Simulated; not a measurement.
# Bi3Pt4, a composed functional: a self-consistent calculation at fixed positions

Program: an electronic-structure code (development build), plane waves with its own PAW datasets. The cell is a known structure type with other elements put in, then strained and with its atoms displaced. It was generated, and needn't be a real material.

## Input

Lengths are in Å, energies in eV and positions fractional. Keys for the starting density, mixing and convergence are left out.

```yaml
crystal:
  lattice:
    - [3.876282, 0.136908, 0.031693]
    - [-1.819575, 3.40563, 0.036772]
    - [-1.797482, 1.283463, 12.495814]
  atoms:
    - { symbol: Bi, position: [0.040513, 0.026777, 0.988751] }
    - { symbol: Bi, position: [0.520131, 0.592216, 0.283087] }
    - { symbol: Bi, position: [0.577028, 0.462647, 0.704922] }
    - { symbol: Pt, position: [0.233387, 0.931459, 0.405874] }
    - { symbol: Pt, position: [0.851813, 0.14279, 0.582613] }
    - { symbol: Pt, position: [0.37177, 0.806776, 0.864212] }
    - { symbol: Pt, position: [0.721483, 0.313253, 0.130176] }
kpoints:
  mp_grid: { grid: [5, 5, 2], shift: [0.0, 0.5, 0.5] }
magnetization:
  spin_polarized: false
scf:
  occupations: { method: fermi_dirac }
  lower_state_search: "off"
hamiltonian:
  pseudopotentials: { kind: paw }
  xc: { exchange: r2scan, correlation: pbe }
basis:
  ecutwfc: 500
```

## Result

- Free energy: -87366.1267 eV per cell, -12480.8752 eV per atom (its zero depends on the PAW datasets)
- Energy extrapolated to zero smearing: -87366.0806 eV per cell
- Valence electrons: 117
- k-points at the start of the run: 25
- Spin: not polarised

Electrons near each atom are the smooth valence density's integral over a sphere (radii in Å: Bi 1.40, Pt 1.40). The spheres may overlap, only waves up to 11 Å⁻¹ are summed, and the values aren't ionic charges.

| Atom | Electrons |
|---|---|
| Bi 1 | 12.86 |
| Bi 2 | 12.84 |
| Bi 3 | 12.83 |
| Pt 4 | 16.89 |
| Pt 5 | 16.89 |
| Pt 6 | 17.05 |
| Pt 7 | 16.97 |

Long-wave Fourier components of the smooth valence density, as its integral over the cell times exp(-iG·r), in electrons:

| h k l | d, Å | Re | Im |
|---|---|---|---|
| 0 0 1 | 12.489 | 1.09 | 0.08 |
| 0 0 2 | 6.244 | 1.25 | 0.99 |
| 0 0 3 | 4.163 | 4.55 | 2.88 |
| 1 0 0 | 3.477 | -10.4 | 3.94 |
| 0 1 0 | 3.442 | 10.9 | -2.97 |
| 0 1 1 | 3.427 | -5.78 | 5.80 |
| 1 0 -1 | 3.406 | -2.73 | 0.52 |
| 1 0 1 | 3.295 | -0.77 | 0.17 |
| 1 -1 -1 | 3.272 | 7.91 | -0.80 |
| 1 -1 0 | 3.233 | -4.64 | -4.12 |
| 0 1 -1 | 3.220 | -1.14 | -1.79 |
| 0 1 2 | 3.183 | -7.47 | 7.24 |
| 1 0 -2 | 3.124 | -13.0 | 3.31 |
| 0 0 4 | 3.122 | -19.1 | 0.12 |

This state isn't known to be the ground state.
